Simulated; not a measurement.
# In2Na4F8, a composed functional: a self-consistent calculation at fixed positions

Program: an electronic-structure code (development build), plane waves with its own PAW datasets. The cell is a known structure type with other elements put in, then strained and with its atoms displaced. It was generated, and needn't be a real material.

## Input

Lengths are in Å, energies in eV and positions fractional. Keys for the starting density, mixing and convergence are left out.

```yaml
crystal:
  lattice:
    - [3.511337, 0.092079, 0.131424]
    - [0.262623, 9.895768, 0.199395]
    - [-0.073309, 0.110399, 6.073357]
  atoms:
    - { symbol: In, position: [0.00173, 0.001427, 0.9964] }
    - { symbol: In, position: [0.997192, 0.501685, 0.504357] }
    - { symbol: Na, position: [0.515556, 0.184644, 0.42977] }
    - { symbol: Na, position: [0.482003, 0.680275, 0.065343] }
    - { symbol: Na, position: [0.485039, 0.81855, 0.576425] }
    - { symbol: Na, position: [0.508038, 0.315767, 0.927004] }
    - { symbol: F, position: [0.554523, 0.448698, 0.25889] }
    - { symbol: F, position: [0.440541, 0.956347, 0.235184] }
    - { symbol: F, position: [0.441866, 0.546409, 0.744088] }
    - { symbol: F, position: [0.558973, 0.047182, 0.763406] }
    - { symbol: F, position: [0.99283, 0.195754, 0.136588] }
    - { symbol: F, position: [0.005561, 0.688992, 0.368628] }
    - { symbol: F, position: [0.983663, 0.805173, 0.862164] }
    - { symbol: F, position: [0.003642, 0.310207, 0.630903] }
kpoints:
  mp_grid: { grid: [5, 2, 3], shift: [0.5, 0.5, 0.5] }
magnetization:
  spin_polarized: false
scf:
  occupations: { method: fermi_dirac }
  lower_state_search: "off"
hamiltonian:
  pseudopotentials: { kind: paw }
  xc: { exchange: pbe, correlation: pbe }
basis:
  ecutwfc: 420
```

## Result

- Free energy: -23619.0314 eV per cell, -1687.0737 eV per atom (its zero depends on the PAW datasets)
- Energy extrapolated to zero smearing: -23619.0058 eV per cell
- Valence electrons: 118
- k-points at the start of the run: 15
- Spin: not polarised

Electrons near each atom are the smooth valence density's integral over a sphere (radii in Å: In 1.40, Na 1.40, F 0.96). The spheres may overlap, only waves up to 11 Å⁻¹ are summed, and the values aren't ionic charges.

| Atom | Electrons |
|---|---|
| In 1 | 11.48 |
| In 2 | 11.57 |
| Na 3 | 8.24 |
| Na 4 | 8.24 |
| Na 5 | 8.23 |
| Na 6 | 8.25 |
| F 7 | 6.67 |
| F 8 | 6.68 |
| F 9 | 6.68 |
| F 10 | 6.69 |
| F 11 | 6.71 |
| F 12 | 6.72 |
| F 13 | 6.70 |
| F 14 | 6.72 |

Long-wave Fourier components of the smooth valence density, as its integral over the cell times exp(-iG·r), in electrons:

| h k l | d, Å | Re | Im |
|---|---|---|---|
| 0 1 0 | 9.880 | -0.47 | -0.52 |
| 0 0 1 | 6.069 | 0.41 | 1.19 |
| 0 1 1 | 5.258 | 16.0 | 0.10 |
| 0 1 -1 | 5.089 | 18.0 | 0.05 |
| 0 2 0 | 4.940 | 1.85 | -0.34 |
| 0 2 1 | 3.902 | -7.57 | -0.29 |
| 0 2 -1 | 3.764 | 8.09 | -0.52 |
| 1 0 0 | 3.509 | -9.66 | 0.04 |
| 1 1 0 | 3.363 | 4.11 | 0.89 |
| 0 3 0 | 3.293 | 1.22 | 0.53 |
| 1 -1 0 | 3.253 | -4.68 | 0.06 |
| 1 0 1 | 3.070 | -1.25 | -0.06 |
| 0 0 2 | 3.034 | 7.30 | 0.12 |
| 1 0 -1 | 3.007 | -0.55 | 0.17 |

This state isn't known to be the ground state.
